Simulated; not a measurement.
# Te4Au2I2, r2SCAN: a self-consistent calculation at fixed positions

Program: an electronic-structure code (development build), plane waves with its own PAW datasets. The cell is strained, with displaced atoms. It was generated, and needn't be a real material.

## Input

Lengths are in Å, energies in eV and positions fractional. Keys for the starting density, mixing and convergence are left out.

```yaml
crystal:
  lattice:
    - [3.983266, 0.041807, 0.028222]
    - [0.129657, 12.15717, -0.031958]
    - [0.032988, -0.012045, 4.71785]
  atoms:
    - { symbol: Te, position: [0.492693, 0.078461, 0.183569] }
    - { symbol: Te, position: [0.441021, 0.411004, 0.240258] }
    - { symbol: Te, position: [0.513963, 0.917401, 0.815975] }
    - { symbol: Te, position: [0.45756, 0.584132, 0.809475] }
    - { symbol: Au, position: [0.000928, 0.01607, 0.516376] }
    - { symbol: Au, position: [0.934132, 0.495444, 0.530033] }
    - { symbol: I, position: [0.987446, 0.257136, 0.742462] }
    - { symbol: I, position: [0.974006, 0.767735, 0.269439] }
kpoints:
  mp_grid: { grid: [5, 2, 4], shift: [0.5, 0.0, 0.5] }
magnetization:
  spin_polarized: false
scf:
  occupations: { method: fermi_dirac }
  lower_state_search: "off"
hamiltonian:
  pseudopotentials: { kind: paw }
  xc: r2scan
basis:
  ecutwfc: 500
```

## Result

- Free energy: -69362.5147 eV per cell, -8670.3143 eV per atom (its zero depends on the PAW datasets)
- Energy extrapolated to zero smearing: -69362.5018 eV per cell
- Valence electrons: 136
- k-points at the start of the run: 20
- Spin: not polarised

Electrons near each atom are the smooth valence density's integral over a sphere (radii in Å: Te 1.40, Au 1.40, I 1.40). The spheres may overlap, only waves up to 11 Å⁻¹ are summed, and the values aren't ionic charges.

| Atom | Electrons |
|---|---|
| Te 1 | 14.17 |
| Te 2 | 14.07 |
| Te 3 | 14.10 |
| Te 4 | 14.09 |
| Au 5 | 17.98 |
| Au 6 | 18.08 |
| I 7 | 15.10 |
| I 8 | 15.09 |

Long-wave Fourier components of the smooth valence density, as its integral over the cell times exp(-iG·r), in electrons:

| h k l | d, Å | Re | Im |
|---|---|---|---|
| 0 1 0 | 12.155 | 1.59 | -2.51 |
| 0 2 0 | 6.077 | 31.0 | 2.92 |
| 0 0 1 | 4.717 | -17.3 | 3.69 |
| 0 1 -1 | 4.406 | 0.29 | 5.80 |
| 0 1 1 | 4.390 | 7.30 | -0.08 |
| 0 3 0 | 4.052 | -0.41 | -4.81 |
| 1 0 0 | 3.982 | 7.52 | 1.98 |
| 1 1 0 | 3.808 | -1.67 | -1.24 |
| 1 -1 0 | 3.761 | 2.75 | 2.85 |
| 0 2 -1 | 3.736 | -21.4 | -4.64 |
| 0 2 1 | 3.717 | -14.5 | 2.22 |
| 1 2 0 | 3.364 | -18.2 | 1.00 |
| 1 -2 0 | 3.299 | -16.0 | -1.56 |
| 0 3 -1 | 3.082 | 56.5 | 6.01 |

This state isn't known to be the ground state.
